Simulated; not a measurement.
# Si2, HSE06: a self-consistent calculation at fixed positions

Program: an electronic-structure code (development build), plane waves with its own PAW datasets. The cell is a known structure type with other elements put in, then strained and with its atoms displaced. It was generated, and needn't be a real material.

## Input

Lengths are in Å, energies in eV and positions fractional. Keys for the starting density, mixing and convergence are left out.

```yaml
crystal:
  lattice:
    - [2.577448, -0.081962, -0.005194]
    - [-1.359705, 2.295812, -0.024507]
    - [-0.008309, -0.050065, 4.188239]
  atoms:
    - { symbol: Si, position: [0.33811, 0.719684, 0.222483] }
    - { symbol: Si, position: [0.715642, 0.444405, 0.789367] }
kpoints:
  mp_grid: { grid: [6, 5, 3], shift: [0, 0, 0] }
magnetization:
  spin_polarized: false
scf:
  occupations: { method: fermi_dirac }
hamiltonian:
  pseudopotentials: { kind: paw }
  xc: hse06
basis:
  ecutwfc: 420
```

## Result

The hybrid ran on the mesh above. Its free energy and density were then corrected to a 8×8×4 mesh, by adding the change that a PBE run showed between the two meshes.

- Free energy: -1270.7815 eV per cell, -635.3907 eV per atom (its zero depends on the PAW datasets)
- Valence electrons: 8
- k-points at the start of the run: 46
- Spin: not polarised

Electrons near each atom are the smooth valence density's integral over a sphere (radii in Å: Si 1.40). The spheres may overlap, only waves up to 11 Å⁻¹ are summed, and the values aren't ionic charges.

| Atom | Electrons |
|---|---|
| Si 1 | 4.00 |
| Si 2 | 4.00 |

Long-wave Fourier components of the smooth valence density, as its integral over the cell times exp(-iG·r), in electrons:

| h k l | d, Å | Re | Im |
|---|---|---|---|
| 0 0 1 | 4.187 | 0.90 | -0.03 |
| 1 -1 0 | 2.298 | -0.25 | -0.09 |
| 0 1 0 | 2.251 | -0.30 | 0.17 |
| 1 0 0 | 2.176 | -0.08 | 0.01 |
| 0 0 2 | 2.094 | -0.09 | 0.01 |
| 1 -1 -1 | 2.008 | -0.07 | -0.03 |
| 0 1 -1 | 2.003 | -0.06 | 0.03 |
| 0 1 1 | 1.963 | -0.09 | 0.05 |
| 1 0 -1 | 1.943 | -0.10 | 0.01 |
| 1 0 1 | 1.918 | 0.13 | -0.03 |
| 1 -1 2 | 1.554 | -0.32 | -0.09 |
| 0 1 -2 | 1.552 | -0.16 | 0.08 |
| 1 -1 -2 | 1.542 | -0.04 | -0.02 |
| 1 0 -2 | 1.521 | -0.29 | 0.03 |

This state isn't known to be the ground state.
